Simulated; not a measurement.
# SiCs2F6, r2SCAN: a self-consistent calculation at fixed positions

Program: an electronic-structure code (development build), plane waves with its own PAW datasets. The cell matches entry 1010285 of the Crystallography Open Database, at 1.001 times its volume per atom.

## Input

Lengths are in Å, energies in eV and positions fractional. Keys for the starting density, mixing and convergence are left out.

```yaml
crystal:
  lattice:
    - [0.0, 4.44698, 4.44698]
    - [4.44698, 0.0, 4.44698]
    - [4.44698, 4.44698, 0.0]
  atoms:
    - { symbol: Si, position: [0.0, 0.0, 0.0] }
    - { symbol: Cs, position: [0.25, 0.25, 0.25] }
    - { symbol: Cs, position: [0.75, 0.75, 0.75] }
    - { symbol: F, position: [0.79, 0.21, 0.21] }
    - { symbol: F, position: [0.21, 0.79, 0.21] }
    - { symbol: F, position: [0.21, 0.79, 0.79] }
    - { symbol: F, position: [0.79, 0.21, 0.79] }
    - { symbol: F, position: [0.21, 0.21, 0.79] }
    - { symbol: F, position: [0.79, 0.79, 0.21] }
kpoints:
  mp_grid: { grid: [4, 4, 4], shift: [0.0, 0.0, 0.0] }
magnetization:
  spin_polarized: false
scf:
  occupations: { method: fermi_dirac }
  lower_state_search: "off"
hamiltonian:
  pseudopotentials: { kind: paw }
  xc: r2scan
basis:
  ecutwfc: 500
```

## Result

- Free energy: -16881.1236 eV per cell, -1875.6804 eV per atom (its zero depends on the PAW datasets)
- Energy extrapolated to zero smearing: -16881.1236 eV per cell
- Valence electrons: 64
- k-points at the start of the run: 8
- Spin: not polarised

Electrons near each atom are the smooth valence density's integral over a sphere (radii in Å: Si 1.40, Cs 1.40, F 0.96). The spheres may overlap, only waves up to 11 Å⁻¹ are summed, and the values aren't ionic charges.

| Atom | Electrons |
|---|---|
| Si 1 | 4.65 |
| Cs 2 | 6.69 |
| Cs 3 | 6.69 |
| F 4 | 6.73 |
| F 5 | 6.73 |
| F 6 | 6.73 |
| F 7 | 6.73 |
| F 8 | 6.73 |
| F 9 | 6.73 |

Long-wave Fourier components of the smooth valence density, as its integral over the cell times exp(-iG·r), in electrons:

| h k l | d, Å | Re | Im |
|---|---|---|---|
| 0 0 1 | 5.135 | 11.9 | 0.00 |
| 0 1 0 | 5.135 | 11.9 | 0.00 |
| 1 0 0 | 5.135 | 11.9 | 0.00 |
| 1 1 1 | 5.135 | 11.9 | 0.00 |
| 0 1 1 | 4.447 | 5.59 | 0.00 |
| 1 0 1 | 4.447 | 5.59 | 0.00 |
| 1 1 0 | 4.447 | 5.59 | 0.00 |
| 0 1 -1 | 3.144 | -1.06 | 0.00 |
| 1 0 -1 | 3.144 | -1.06 | 0.00 |
| 1 1 2 | 3.144 | -1.06 | 0.00 |
| 1 -1 0 | 3.144 | -1.06 | 0.00 |
| 1 2 1 | 3.144 | -1.06 | 0.00 |
| 2 1 1 | 3.144 | -1.06 | 0.00 |
| 0 1 2 | 2.682 | -1.46 | 0.00 |

This state isn't known to be the ground state.
